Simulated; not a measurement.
# H6Cs2Be2, PBE: a self-consistent calculation at fixed positions

Program: an electronic-structure code (development build), plane waves with its own PAW datasets. The cell is strained, with displaced atoms. It was generated, and needn't be a real material.

## Input

Lengths are in Å, energies in eV and positions fractional. Keys for the starting density, mixing and convergence are left out.

```yaml
crystal:
  lattice:
    - [5.099593, 0.00482, -0.023402]
    - [0.005614, 5.939112, 0.006871]
    - [-2.455902, 0.006349, 7.535922]
  atoms:
    - { symbol: H, position: [0.911685, 0.247565, 0.63805] }
    - { symbol: H, position: [0.097943, 0.75057, 0.362675] }
    - { symbol: Cs, position: [0.193359, 0.755808, 0.772672] }
    - { symbol: Cs, position: [0.820304, 0.254945, 0.230987] }
    - { symbol: H, position: [0.690835, 0.448554, 0.824577] }
    - { symbol: H, position: [0.306638, 0.955715, 0.170493] }
    - { symbol: H, position: [0.31071, 0.544093, 0.167124] }
    - { symbol: H, position: [0.707815, 0.050631, 0.822659] }
    - { symbol: Be, position: [0.765813, 0.259033, 0.764963] }
    - { symbol: Be, position: [0.240588, 0.752682, 0.238954] }
kpoints:
  mp_grid: { grid: [4, 3, 3], shift: [0.5, 0.5, 0.5] }
magnetization:
  spin_polarized: false
scf:
  occupations: { method: fermi_dirac }
  lower_state_search: "off"
hamiltonian:
  pseudopotentials: { kind: paw }
  xc: pbe
basis:
  ecutwfc: 420
```

## Result

- Free energy: -11623.3834 eV per cell, -1162.3383 eV per atom (its zero depends on the PAW datasets)
- Energy extrapolated to zero smearing: -11623.3834 eV per cell
- Valence electrons: 28
- k-points at the start of the run: 18
- Spin: not polarised

Electrons near each atom are the smooth valence density's integral over a sphere (radii in Å: H 0.66, Cs 1.40, Be 1.31). The spheres may overlap, only waves up to 11 Å⁻¹ are summed, and the values aren't ionic charges.

| Atom | Electrons |
|---|---|
| H 1 | 0.69 |
| H 2 | 0.70 |
| Cs 3 | 6.68 |
| Cs 4 | 6.68 |
| H 5 | 0.73 |
| H 6 | 0.70 |
| H 7 | 0.68 |
| H 8 | 0.71 |
| Be 9 | 2.34 |
| Be 10 | 2.21 |

Long-wave Fourier components of the smooth valence density, as its integral over the cell times exp(-iG·r), in electrons:

| h k l | d, Å | Re | Im |
|---|---|---|---|
| 0 0 1 | 7.525 | 2.78 | 0.04 |
| 0 1 0 | 5.939 | 0.01 | -0.10 |
| 1 0 0 | 4.841 | 4.93 | -0.20 |
| 1 0 -1 | 4.818 | -4.93 | 0.16 |
| 0 1 1 | 4.667 | -6.09 | 0.38 |
| 0 1 -1 | 4.657 | 6.03 | -0.20 |
| 0 0 2 | 3.762 | -12.6 | 0.14 |
| 1 1 0 | 3.757 | 11.9 | -0.71 |
| 1 -1 0 | 3.748 | -11.7 | 0.10 |
| 1 1 -1 | 3.744 | 3.40 | -0.38 |
| 1 -1 -1 | 3.740 | -3.29 | -0.02 |
| 1 0 1 | 3.590 | 0.73 | -0.31 |
| 1 0 -2 | 3.562 | -2.60 | -0.12 |
| 0 1 2 | 3.182 | -2.37 | 0.19 |

This state isn't known to be the ground state.
